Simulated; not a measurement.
# Sr2CuHg6W, r2SCAN: a self-consistent calculation at fixed positions

Program: an electronic-structure code (development build), plane waves with its own PAW datasets. The cell is a known structure type with other elements put in, at an estimated volume. It was generated, and needn't be a real material.

## Input

Lengths are in Å, energies in eV and positions fractional. Keys for the starting density, mixing and convergence are left out.

```yaml
crystal:
  lattice:
    - [0.0, 6.562277, 0.0]
    - [6.562277, 0.0, 0.0]
    - [3.281138, 3.281138, -5.086097]
  atoms:
    - { symbol: Sr, position: [0.75, 0.25, 0.5] }
    - { symbol: Sr, position: [0.25, 0.75, 0.5] }
    - { symbol: Cu, position: [0.0, 0.0, 0.0] }
    - { symbol: Hg, position: [0.276, 0.276, 0.448] }
    - { symbol: Hg, position: [0.724, 0.724, 0.552] }
    - { symbol: W, position: [0.5, 0.5, 0.0] }
    - { symbol: Hg, position: [0.213, 0.289, 0.0] }
    - { symbol: Hg, position: [0.289, 0.787, 0.0] }
    - { symbol: Hg, position: [0.787, 0.711, 0.0] }
    - { symbol: Hg, position: [0.711, 0.213, 0.0] }
kpoints:
  mp_grid: { grid: [3, 3, 4], shift: [0.0, 0.0, 0.5] }
magnetization:
  spin_polarized: false
scf:
  occupations: { method: fermi_dirac }
  lower_state_search: "off"
hamiltonian:
  pseudopotentials: { kind: paw }
  xc: r2scan
basis:
  ecutwfc: 500
```

## Result

- Free energy: -107098.7981 eV per cell, -10709.8798 eV per atom (its zero depends on the PAW datasets)
- Energy extrapolated to zero smearing: -107098.7092 eV per cell
- Valence electrons: 173
- k-points at the start of the run: 18
- Spin: not polarised

Electrons near each atom are the smooth valence density's integral over a sphere (radii in Å: Sr 1.40, Cu 1.40, Hg 1.40, W 1.40). The spheres may overlap, only waves up to 11 Å⁻¹ are summed, and the values aren't ionic charges.

| Atom | Electrons |
|---|---|
| Sr 1 | 8.06 |
| Sr 2 | 8.06 |
| Cu 3 | 19.19 |
| Hg 4 | 18.97 |
| Hg 5 | 18.97 |
| W 6 | 13.82 |
| Hg 7 | 19.01 |
| Hg 8 | 19.01 |
| Hg 9 | 19.01 |
| Hg 10 | 19.01 |

Long-wave Fourier components of the smooth valence density, as its integral over the cell times exp(-iG·r), in electrons:

| h k l | d, Å | Re | Im |
|---|---|---|---|
| 0 1 0 | 5.514 | -0.03 | 0.00 |
| 0 1 1 | 5.514 | -0.03 | 0.00 |
| 1 0 0 | 5.514 | -0.03 | 0.00 |
| 1 0 1 | 5.514 | -0.03 | 0.00 |
| 0 0 1 | 5.086 | 49.2 | 0.00 |
| 1 1 1 | 4.640 | 42.7 | 0.00 |
| 1 -1 0 | 4.640 | 42.7 | 0.00 |
| 1 1 0 | 3.428 | 5.19 | 0.00 |
| 1 1 2 | 3.428 | 5.21 | 0.00 |
| 1 -1 1 | 3.428 | 5.20 | 0.00 |
| 1 -1 -1 | 3.428 | 5.20 | 0.00 |
| 0 2 1 | 3.281 | 12.6 | 0.00 |
| 2 0 1 | 3.281 | 12.6 | 0.00 |
| 0 1 2 | 3.012 | 18.7 | 0.00 |

This state isn't known to be the ground state.
